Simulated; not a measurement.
# Pd4Lu4Pb2, r2SCAN: a self-consistent calculation at fixed positions

Program: an electronic-structure code (development build), plane waves with its own PAW datasets. The cell matches entry 1532880 of the Crystallography Open Database, at 1.025 times its volume per atom.

## Input

Lengths are in Å, energies in eV and positions fractional. Keys for the starting density, mixing and convergence are left out.

```yaml
crystal:
  lattice:
    - [7.75665339, 0.0, 0.0]
    - [0.0, 7.75665339, 0.0]
    - [0.0, 0.0, 3.58935531]
  atoms:
    - { symbol: Pd, position: [0.3717, 0.8717, 0.0] }
    - { symbol: Pd, position: [0.1283, 0.3717, 0.0] }
    - { symbol: Pd, position: [0.6283, 0.1283, 0.0] }
    - { symbol: Pd, position: [0.8717, 0.6283, 0.0] }
    - { symbol: Lu, position: [0.1684, 0.6684, 0.5] }
    - { symbol: Lu, position: [0.3316, 0.1684, 0.5] }
    - { symbol: Lu, position: [0.8316, 0.3316, 0.5] }
    - { symbol: Lu, position: [0.6684, 0.8316, 0.5] }
    - { symbol: Pb, position: [0.0, 0.0, 0.0] }
    - { symbol: Pb, position: [0.5, 0.5, 0.0] }
kpoints:
  mp_grid: { grid: [3, 3, 5], shift: [0.5, 0.5, 0.0] }
magnetization:
  spin_polarized: false
scf:
  occupations: { method: fermi_dirac, width: 0.0133 }
  lower_state_search: "off"
hamiltonian:
  pseudopotentials: { kind: paw }
  xc: r2scan
basis:
  ecutwfc: 500
```

## Result

- Free energy: -110767.8773 eV per cell, -11076.7877 eV per atom (its zero depends on the PAW datasets)
- Energy extrapolated to zero smearing: -110767.8762 eV per cell
- Valence electrons: 200
- k-points at the start of the run: 9
- Spin: not polarised

Electrons near each atom are the smooth valence density's integral over a sphere (radii in Å: Pd 1.40, Lu 1.40, Pb 1.40). The spheres may overlap, only waves up to 11 Å⁻¹ are summed, and the values aren't ionic charges.

| Atom | Electrons |
|---|---|
| Pd 1 | 17.42 |
| Pd 2 | 17.42 |
| Pd 3 | 17.42 |
| Pd 4 | 17.42 |
| Lu 5 | 22.85 |
| Lu 6 | 22.85 |
| Lu 7 | 22.85 |
| Lu 8 | 22.85 |
| Pb 9 | 12.12 |
| Pb 10 | 12.12 |

Long-wave Fourier components of the smooth valence density, as its integral over the cell times exp(-iG·r), in electrons:

| h k l | d, Å | Re | Im |
|---|---|---|---|
| 1 1 0 | 5.485 | -28.5 | 0.00 |
| 1 -1 0 | 5.485 | -28.5 | 0.00 |
| 0 2 0 | 3.878 | -23.9 | 0.00 |
| 2 0 0 | 3.878 | -23.9 | 0.00 |
| 0 0 1 | 3.589 | -4.49 | 0.00 |
| 1 2 0 | 3.469 | -17.9 | 0.00 |
| 1 -2 0 | 3.469 | 17.9 | 0.00 |
| 2 1 0 | 3.469 | 17.9 | 0.00 |
| 2 -1 0 | 3.469 | -17.9 | 0.00 |
| 1 1 1 | 3.003 | 9.16 | 0.00 |
| 1 1 -1 | 3.003 | 9.16 | 0.00 |
| 1 -1 1 | 3.003 | 9.16 | 0.00 |
| 1 -1 -1 | 3.003 | 9.16 | 0.00 |
| 2 2 0 | 2.742 | 31.2 | 0.00 |

This state isn't known to be the ground state.
